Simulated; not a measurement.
# Mg2S, r2SCAN: a self-consistent calculation at fixed positions

Program: an electronic-structure code (development build), plane waves with its own PAW datasets. The cell is a known structure type with other elements put in, then strained and with its atoms displaced. It was generated, and needn't be a real material.

## Input

Lengths are in Å, energies in eV and positions fractional. Keys for the starting density, mixing and convergence are left out.

```yaml
crystal:
  lattice:
    - [-0.078992, 3.03291, 3.113012]
    - [2.971746, 0.003056, 3.030964]
    - [3.025902, 3.005018, -0.0511]
  atoms:
    - { symbol: Mg, position: [0.242705, 0.232731, 0.294398] }
    - { symbol: Mg, position: [0.695996, 0.816083, 0.694991] }
    - { symbol: S, position: [0.989479, 0.999854, 0.035995] }
kpoints:
  mp_grid: { grid: [5, 5, 5], shift: [0.0, 0.0, 0.0] }
magnetization:
  spin_polarized: false
scf:
  occupations: { method: tetrahedron }
  lower_state_search: "off"
hamiltonian:
  pseudopotentials: { kind: paw }
  xc: r2scan
basis:
  ecutwfc: 500
```

## Result

- Free energy: -4758.9515 eV per cell, -1586.3172 eV per atom (its zero depends on the PAW datasets)
- Valence electrons: 26
- k-points at the start of the run: 63
- Spin: not polarised

Electrons near each atom are the smooth valence density's integral over a sphere (radii in Å: Mg 1.40, S 1.32). The spheres may overlap, only waves up to 11 Å⁻¹ are summed, and the values aren't ionic charges.

| Atom | Electrons |
|---|---|
| Mg 1 | 9.01 |
| Mg 2 | 9.07 |
| S 3 | 5.46 |

Long-wave Fourier components of the smooth valence density, as its integral over the cell times exp(-iG·r), in electrons:

| h k l | d, Å | Re | Im |
|---|---|---|---|
| 1 0 0 | 3.594 | 1.07 | -0.23 |
| 0 0 1 | 3.550 | -1.56 | -0.91 |
| 1 1 1 | 3.474 | 6.13 | -0.30 |
| 0 1 0 | 3.469 | 7.09 | -0.59 |
| 1 1 0 | 3.095 | -11.3 | -0.35 |
| 0 1 1 | 3.036 | -11.3 | 1.05 |
| 1 0 1 | 3.017 | -9.57 | -3.32 |
| 1 0 -1 | 2.216 | 13.1 | 2.28 |
| 2 1 1 | 2.171 | 12.1 | 2.88 |
| 0 1 -1 | 2.150 | 11.0 | -1.62 |
| 1 -1 0 | 2.149 | 11.5 | 3.81 |
| 1 1 2 | 2.132 | 11.3 | 0.70 |
| 1 2 1 | 2.122 | 12.9 | -1.12 |
| 2 1 0 | 1.888 | 0.88 | 0.17 |

This state isn't known to be the ground state.
